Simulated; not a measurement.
# N2, r2SCAN: a self-consistent calculation at fixed positions

Program: an electronic-structure code (development build), plane waves with its own PAW datasets. The system is an isolated atom, molecule or cluster in a periodic box.

## Input

Lengths are in Å, energies in eV and positions fractional. Keys for the starting density, mixing and convergence are left out.

```yaml
crystal:
  lattice:
    - [9.537224, 0.0, 0.0]
    - [0.0, 10.597416, 0.0]
    - [0.0, 0.0, 11.63161]
  atoms:
    - { symbol: "N", position: [0.656136, 0.690975, 0.957282] }
    - { symbol: "N", position: [0.528602, 0.669054, 0.924449] }
kpoints:
  mp_grid: { grid: [1, 1, 1], shift: [0.0, 0.0, 0.0] }
magnetization:
  spin_polarized: false
scf:
  occupations: { method: fermi_dirac }
  lower_state_search: "off"
hamiltonian:
  pseudopotentials: { kind: paw }
  xc: r2scan
basis:
  ecutwfc: 500
```

## Result

- Free energy: -767.6520 eV per cell, -383.8260 eV per atom (its zero depends on the PAW datasets)
- Energy extrapolated to zero smearing: -767.6520 eV per cell
- Valence electrons: 10
- k-points at the start of the run: 1
- Spin: not polarised

Electrons near each atom are the smooth valence density's integral over a sphere (radii in Å: N 1.02). The spheres may overlap, only waves up to 11 Å⁻¹ are summed, and the values aren't ionic charges.

| Atom | Electrons |
|---|---|
| N 1 | 4.87 |
| N 2 | 4.87 |

Long-wave Fourier components of the smooth valence density, as its integral over the cell times exp(-iG·r), in electrons:

| h k l | d, Å | Re | Im |
|---|---|---|---|
| 0 0 1 | 11.632 | 8.97 | 3.50 |
| 0 1 0 | 10.597 | -4.09 | 8.69 |
| 1 0 0 | 9.537 | -7.32 | 4.80 |
| 0 1 1 | 7.834 | -6.66 | 6.32 |
| 0 1 -1 | 7.834 | -0.64 | 9.29 |
| 1 0 1 | 7.375 | -7.87 | 1.67 |
| 1 0 -1 | 7.375 | -5.11 | 7.18 |
| 1 1 0 | 7.089 | -1.14 | -8.07 |
| 1 -1 0 | 7.089 | 7.38 | 4.53 |
| 1 1 1 | 6.053 | 1.70 | -7.23 |
| 1 1 -1 | 6.053 | -4.06 | -7.22 |
| 1 -1 1 | 6.053 | 4.85 | 6.41 |
| 1 -1 -1 | 6.053 | 8.52 | 1.54 |
| 0 0 2 | 5.816 | 6.35 | 5.83 |

This state isn't known to be the ground state.
